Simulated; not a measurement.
# Ir4Hg4, PBE with spin-orbit coupling: a self-consistent calculation at fixed positions

Program: an electronic-structure code (development build), plane waves with its own PAW datasets. The cell is a known structure type with other elements put in, at an estimated volume. It was generated, and needn't be a real material.

## Input

Lengths are in Å, energies in eV and positions fractional. Keys for the starting density, mixing and convergence are left out.

```yaml
crystal:
  lattice:
    - [6.88226962, 0.0, 0.0]
    - [0.0, 6.28303078, 0.0]
    - [0.0, 0.0, 3.79405685]
  atoms:
    - { symbol: Ir, position: [0.19, 0.007, 0.25], spin: 1, spin_axis: [0.0, 0.0, 1.0] }
    - { symbol: Ir, position: [0.81, 0.993, 0.75], spin: -1, spin_axis: [0.0, 0.0, 1.0] }
    - { symbol: Ir, position: [0.69, 0.493, 0.75], spin: 1, spin_axis: [0.0, 0.0, 1.0] }
    - { symbol: Ir, position: [0.31, 0.507, 0.25], spin: -1, spin_axis: [0.0, 0.0, 1.0] }
    - { symbol: Hg, position: [0.57, 0.19, 0.25] }
    - { symbol: Hg, position: [0.43, 0.81, 0.75] }
    - { symbol: Hg, position: [0.07, 0.31, 0.75] }
    - { symbol: Hg, position: [0.93, 0.69, 0.25] }
kpoints:
  mp_grid: { grid: [3, 3, 5], shift: [0.0, 0.0, 0.5] }
magnetization:
  noncollinear: true
  spin_orbit: true
scf:
  occupations: { method: fermi_dirac, width: 0.0107 }
hamiltonian:
  pseudopotentials: { kind: paw_fr }
  xc: pbe
basis:
  ecutwfc: 420
```

## Result

- Free energy: -103277.9949 eV per cell, -12909.7494 eV per atom (its zero depends on the PAW datasets)
- Energy extrapolated to zero smearing: -103277.9925 eV per cell
- Valence electrons: 148
- k-points at the start of the run: 18
- Spin: spinor wavefunctions, with every site's spin moment under 0.01 μB

Electrons near each atom are the smooth valence density's integral over a sphere (radii in Å: Ir 1.40, Hg 1.40). The spheres may overlap, only waves up to 11 Å⁻¹ are summed, and the values aren't ionic charges.

| Atom | Electrons |
|---|---|
| Ir 1 | 15.66 |
| Ir 2 | 15.66 |
| Ir 3 | 15.66 |
| Ir 4 | 15.66 |
| Hg 5 | 18.70 |
| Hg 6 | 18.70 |
| Hg 7 | 18.70 |
| Hg 8 | 18.70 |

Long-wave Fourier components of the smooth valence density, as its integral over the cell times exp(-iG·r), in electrons:

| h k l | d, Å | Re | Im |
|---|---|---|---|
| 1 1 0 | 4.640 | -1.79 | 0.00 |
| 1 -1 0 | 4.640 | -1.79 | 0.00 |
| 2 0 0 | 3.441 | 2.54 | 0.00 |
| 1 0 1 | 3.323 | -17.4 | 0.00 |
| 1 0 -1 | 3.323 | 17.4 | 0.00 |
| 0 2 0 | 3.142 | 3.49 | 0.00 |
| 2 1 0 | 3.018 | -36.9 | 0.00 |
| 2 -1 0 | 3.018 | 36.9 | 0.00 |
| 1 1 1 | 2.937 | 40.5 | 0.00 |
| 1 1 -1 | 2.937 | -40.5 | 0.00 |
| 1 -1 1 | 2.937 | -40.5 | 0.00 |
| 1 -1 -1 | 2.937 | 40.5 | 0.00 |
| 1 2 0 | 2.858 | 10.9 | 0.00 |
| 1 -2 0 | 2.858 | -10.9 | 0.00 |

This state isn't known to be the ground state.
